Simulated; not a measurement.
# Rh3, PBEsol: a self-consistent calculation at fixed positions

Program: an electronic-structure code (development build), plane waves with its own PAW datasets. The cell is a crystal's, with a point defect. It was generated, and needn't be a real material.

## Input

Lengths are in Å, energies in eV and positions fractional. Keys for the starting density, mixing and convergence are left out.

```yaml
crystal:
  lattice:
    - [3.894923, -0.005401, -0.113979]
    - [-0.005401, 3.949276, 0.061418]
    - [-0.113979, 0.061418, 3.820459]
  atoms:
    - { symbol: Rh, position: [0.001104, 0.465025, 0.468487] }
    - { symbol: Rh, position: [0.512874, 0.979881, 0.505774] }
    - { symbol: Rh, position: [0.453746, 0.490357, 0.955155] }
kpoints:
  mp_grid: { grid: [5, 5, 5], shift: [0.0, 0.5, 0.5] }
magnetization:
  spin_polarized: false
scf:
  occupations: { method: fermi_dirac }
  lower_state_search: "off"
hamiltonian:
  pseudopotentials: { kind: paw }
  xc: pbesol
basis:
  ecutwfc: 420
```

## Result

- Free energy: -19012.9471 eV per cell, -6337.6490 eV per atom (its zero depends on the PAW datasets)
- Energy extrapolated to zero smearing: -19012.8326 eV per cell
- Valence electrons: 51
- k-points at the start of the run: 63
- Spin: not polarised

Electrons near each atom are the smooth valence density's integral over a sphere (radii in Å: Rh 1.40). The spheres may overlap, only waves up to 11 Å⁻¹ are summed, and the values aren't ionic charges.

| Atom | Electrons |
|---|---|
| Rh 1 | 16.04 |
| Rh 2 | 16.00 |
| Rh 3 | 16.07 |

Long-wave Fourier components of the smooth valence density, as its integral over the cell times exp(-iG·r), in electrons:

| h k l | d, Å | Re | Im |
|---|---|---|---|
| 0 1 0 | 3.948 | -12.5 | -1.94 |
| 1 0 0 | 3.890 | -12.0 | -2.71 |
| 0 0 1 | 3.814 | -12.7 | 1.51 |
| 1 0 -1 | 2.807 | -9.76 | 1.53 |
| 0 1 1 | 2.787 | -10.1 | -0.20 |
| 1 -1 0 | 2.773 | -9.65 | 6.54 |
| 1 1 0 | 2.769 | -10.2 | 0.89 |
| 0 1 -1 | 2.701 | -9.24 | 0.80 |
| 1 0 1 | 2.646 | -7.79 | -8.03 |
| 1 -1 -1 | 2.314 | 23.6 | -5.15 |
| 1 1 -1 | 2.262 | 23.7 | 1.33 |
| 1 1 1 | 2.220 | 21.0 | 7.71 |
| 1 -1 1 | 2.177 | 21.4 | 1.64 |
| 0 2 0 | 1.974 | 18.7 | 5.20 |

This state isn't known to be the ground state.
